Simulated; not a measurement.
# Ag2Sb2Ba2, r2SCAN: a self-consistent calculation at fixed positions

Program: an electronic-structure code (development build), plane waves with its own PAW datasets. The cell matches entry 1509224 of the Crystallography Open Database, at 1.048 times its volume per atom.

## Input

Lengths are in Å, energies in eV and positions fractional. Keys for the starting density, mixing and convergence are left out.

```yaml
crystal:
  lattice:
    - [2.456788, 4.255277, 0.0]
    - [-2.456788, 4.255277, 0.0]
    - [0.0, 0.0, 9.322286]
  atoms:
    - { symbol: Ag, position: [0.0, 0.0, 0.0] }
    - { symbol: Ag, position: [0.0, 0.0, 0.5] }
    - { symbol: Sb, position: [0.3333, 0.3334, 0.75] }
    - { symbol: Sb, position: [0.6666, 0.6667, 0.25] }
    - { symbol: Ba, position: [0.3333, 0.3334, 0.25] }
    - { symbol: Ba, position: [0.6666, 0.6667, 0.75] }
kpoints:
  mp_grid: { grid: [4, 4, 2], shift: [0.0, 0.0, 0.0] }
magnetization:
  spin_polarized: false
scf:
  occupations: { method: fermi_dirac }
  lower_state_search: "off"
hamiltonian:
  pseudopotentials: { kind: paw }
  xc: r2scan
basis:
  ecutwfc: 500
```

## Result

- Free energy: -40132.7389 eV per cell, -6688.7898 eV per atom (its zero depends on the PAW datasets)
- Energy extrapolated to zero smearing: -40132.6951 eV per cell
- Valence electrons: 88
- k-points at the start of the run: 14
- Spin: not polarised

Electrons near each atom are the smooth valence density's integral over a sphere (radii in Å: Ag 1.40, Sb 1.40, Ba 1.40). The spheres may overlap, only waves up to 11 Å⁻¹ are summed, and the values aren't ionic charges.

| Atom | Electrons |
|---|---|
| Ag 1 | 17.87 |
| Ag 2 | 17.87 |
| Sb 3 | 13.30 |
| Sb 4 | 13.30 |
| Ba 5 | 7.58 |
| Ba 6 | 7.58 |

Long-wave Fourier components of the smooth valence density, as its integral over the cell times exp(-iG·r), in electrons:

| h k l | d, Å | Re | Im |
|---|---|---|---|
| 0 0 2 | 4.661 | -4.28 | 0.00 |
| 0 1 0 | 4.255 | 13.9 | 0.01 |
| 1 0 0 | 4.255 | 13.9 | -0.01 |
| 1 1 0 | 4.255 | 13.9 | 0.00 |
| 0 1 1 | 3.871 | 9.95 | 0.00 |
| 0 1 -1 | 3.871 | -9.95 | 0.00 |
| 1 0 1 | 3.871 | 9.95 | 0.00 |
| 1 0 -1 | 3.871 | -9.95 | 0.00 |
| 1 1 1 | 3.871 | -9.95 | 0.00 |
| 1 1 -1 | 3.871 | 9.95 | 0.00 |
| 0 1 2 | 3.143 | 39.1 | 0.00 |
| 0 1 -2 | 3.143 | 39.1 | 0.00 |
| 1 0 2 | 3.143 | 39.1 | 0.00 |
| 1 0 -2 | 3.143 | 39.1 | 0.00 |

This state isn't known to be the ground state.
